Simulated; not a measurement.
# Ga2Hf4Tl2CaSb2, a composed functional: a self-consistent calculation at fixed positions

Program: an electronic-structure code (development build), plane waves with its own PAW datasets. The cell is a stack of two films. It was generated, and needn't be a real material.

## Input

Lengths are in Å, energies in eV and positions fractional. Keys for the starting density, mixing and convergence are left out.

```yaml
crystal:
  lattice:
    - [5.194855, -0.026285, 0.002292]
    - [-2.574284, -4.559956, 0.042347]
    - [0.005881, -0.126755, 13.518187]
  atoms:
    - { symbol: Ga, position: [0.971623, 0.872758, 0.13555] }
    - { symbol: Ga, position: [0.487261, 0.869338, 0.130719] }
    - { symbol: Hf, position: [0.63521, 0.632444, 0.355669] }
    - { symbol: Hf, position: [0.970987, 0.328852, 0.203732] }
    - { symbol: Hf, position: [0.267362, 0.03199, 0.341377] }
    - { symbol: Hf, position: [0.400932, 0.344251, 0.07291] }
    - { symbol: Tl, position: [0.014535, 0.648472, 0.514472] }
    - { symbol: Tl, position: [0.653354, 0.017294, 0.916349] }
    - { symbol: Ca, position: [0.392249, 0.355461, 0.714205] }
    - { symbol: Sb, position: [0.022836, 0.664669, 0.842157] }
    - { symbol: Sb, position: [0.687849, 0.027264, 0.562464] }
kpoints:
  mp_grid: { grid: [4, 4, 2], shift: [0.5, 0.0, 0.0] }
magnetization:
  spin_polarized: false
scf:
  occupations: { method: fermi_dirac }
  lower_state_search: "off"
hamiltonian:
  pseudopotentials: { kind: paw }
  xc: { exchange: b88, correlation: pbe }
basis:
  ecutwfc: 420
```

## Result

- Free energy: -108415.5891 eV per cell, -9855.9626 eV per atom (its zero depends on the PAW datasets)
- Energy extrapolated to zero smearing: -108415.4237 eV per cell
- Valence electrons: 196
- k-points at the start of the run: 16
- Spin: not polarised

Electrons near each atom are the smooth valence density's integral over a sphere (radii in Å: Ga 1.40, Hf 1.40, Tl 1.40, Ca 1.40, Sb 1.40). The spheres may overlap, only waves up to 11 Å⁻¹ are summed, and the values aren't ionic charges.

| Atom | Electrons |
|---|---|
| Ga 1 | 12.37 |
| Ga 2 | 12.29 |
| Hf 3 | 23.88 |
| Hf 4 | 23.95 |
| Hf 5 | 23.91 |
| Hf 6 | 23.98 |
| Tl 7 | 11.38 |
| Tl 8 | 11.27 |
| Ca 9 | 8.27 |
| Sb 10 | 13.03 |
| Sb 11 | 13.04 |

Long-wave Fourier components of the smooth valence density, as its integral over the cell times exp(-iG·r), in electrons:

| h k l | d, Å | Re | Im |
|---|---|---|---|
| 0 0 1 | 13.516 | 8.40 | -61.3 |
| 0 0 2 | 6.758 | -10.3 | -4.17 |
| 0 1 0 | 4.572 | 4.41 | -0.19 |
| 1 0 0 | 4.537 | -7.16 | -1.04 |
| 0 0 3 | 4.505 | -9.93 | -12.8 |
| 1 -1 0 | 4.497 | 11.4 | -12.2 |
| 0 1 1 | 4.356 | -12.3 | -20.7 |
| 1 0 1 | 4.314 | -10.6 | -8.64 |
| 0 1 -1 | 4.307 | 2.64 | -14.6 |
| 1 0 -1 | 4.288 | 5.82 | -10.6 |
| 1 -1 -1 | 4.278 | 3.62 | 30.4 |
| 1 -1 1 | 4.256 | -1.12 | -10.1 |
| 0 1 2 | 3.821 | -21.0 | 9.81 |
| 1 0 2 | 3.784 | -21.5 | 4.85 |

This state isn't known to be the ground state.
